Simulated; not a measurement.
# Ge6Se6Ir4, PBE: a self-consistent calculation at fixed positions

Program: an electronic-structure code (development build), plane waves with its own PAW datasets. The cell is a known structure type with other elements put in, at an estimated volume. It was generated, and needn't be a real material.

## Input

Lengths are in Å, energies in eV and positions fractional. Keys for the starting density, mixing and convergence are left out.

```yaml
crystal:
  lattice:
    - [4.318609, 0.0, 0.0]
    - [2.159304, -5.159548, 0.0]
    - [0.0, 0.0, -14.164835]
  atoms:
    - { symbol: Ge, position: [0.848, 0.304, 0.75] }
    - { symbol: Ge, position: [0.152, 0.696, 0.25] }
    - { symbol: Se, position: [0.41515, 0.1697, 0.88946] }
    - { symbol: Se, position: [0.58485, 0.8303, 0.38946] }
    - { symbol: Se, position: [0.58485, 0.8303, 0.11054] }
    - { symbol: Se, position: [0.41515, 0.1697, 0.61054] }
    - { symbol: Ir, position: [0.70089, 0.59822, 0.898], spin: 1.0 }
    - { symbol: Ir, position: [0.29911, 0.40178, 0.398], spin: 1.0 }
    - { symbol: Ir, position: [0.29911, 0.40178, 0.102], spin: 1.0 }
    - { symbol: Ir, position: [0.70089, 0.59822, 0.602], spin: 1.0 }
    - { symbol: Ge, position: [0.122, 0.756, 0.96474] }
    - { symbol: Ge, position: [0.878, 0.244, 0.46474] }
    - { symbol: Ge, position: [0.878, 0.244, 0.03526] }
    - { symbol: Ge, position: [0.122, 0.756, 0.53526] }
    - { symbol: Se, position: [0.14125, 0.7175, 0.75] }
    - { symbol: Se, position: [0.85875, 0.2825, 0.25] }
kpoints:
  mp_grid: { grid: [5, 4, 2], shift: [0.5, 0.0, 0.0] }
magnetization:
  spin_polarized: true
scf:
  occupations: { method: fermi_dirac }
hamiltonian:
  pseudopotentials: { kind: paw }
  xc: pbe
basis:
  ecutwfc: 420
```

## Result

- Free energy: -106320.5949 eV per cell, -6645.0372 eV per atom (its zero depends on the PAW datasets)
- Energy extrapolated to zero smearing: -106320.3668 eV per cell
- Valence electrons: 248
- k-points at the start of the run: 22
- Spin: collinear, with every site's spin moment under 0.01 μB

Electrons near each atom are the smooth valence density's integral over a sphere (radii in Å: Ge 1.40, Se 1.40, Ir 1.40). The spheres may overlap, only waves up to 11 Å⁻¹ are summed, and the values aren't ionic charges.

| Atom | Electrons |
|---|---|
| Ge 1 | 12.71 |
| Ge 2 | 12.71 |
| Se 3 | 14.78 |
| Se 4 | 14.78 |
| Se 5 | 14.78 |
| Se 6 | 14.78 |
| Ir 7 | 15.90 |
| Ir 8 | 15.90 |
| Ir 9 | 15.90 |
| Ir 10 | 15.90 |
| Ge 11 | 12.98 |
| Ge 12 | 12.98 |
| Ge 13 | 12.98 |
| Ge 14 | 12.98 |
| Se 15 | 14.78 |
| Se 16 | 14.78 |

Long-wave Fourier components of the smooth valence density, as its integral over the cell times exp(-iG·r), in electrons:

| h k l | d, Å | Re | Im |
|---|---|---|---|
| 0 0 2 | 7.082 | 19.4 | 0.00 |
| 0 1 0 | 5.160 | -30.8 | 0.00 |
| 0 1 1 | 4.848 | -3.23 | 0.00 |
| 0 1 -1 | 4.848 | 3.23 | 0.00 |
| 0 1 2 | 4.170 | 6.78 | 0.00 |
| 0 1 -2 | 4.170 | 6.78 | 0.00 |
| 1 1 0 | 3.984 | 1.83 | 0.00 |
| 1 0 0 | 3.984 | 1.83 | 0.00 |
| 1 1 1 | 3.835 | 3.33 | 0.00 |
| 1 1 -1 | 3.835 | -3.33 | 0.00 |
| 1 0 1 | 3.835 | -3.33 | 0.00 |
| 1 0 -1 | 3.835 | 3.33 | 0.00 |
| 0 0 4 | 3.541 | -11.4 | 0.00 |
| 0 1 3 | 3.483 | -10.6 | 0.00 |

This state isn't known to be the ground state.
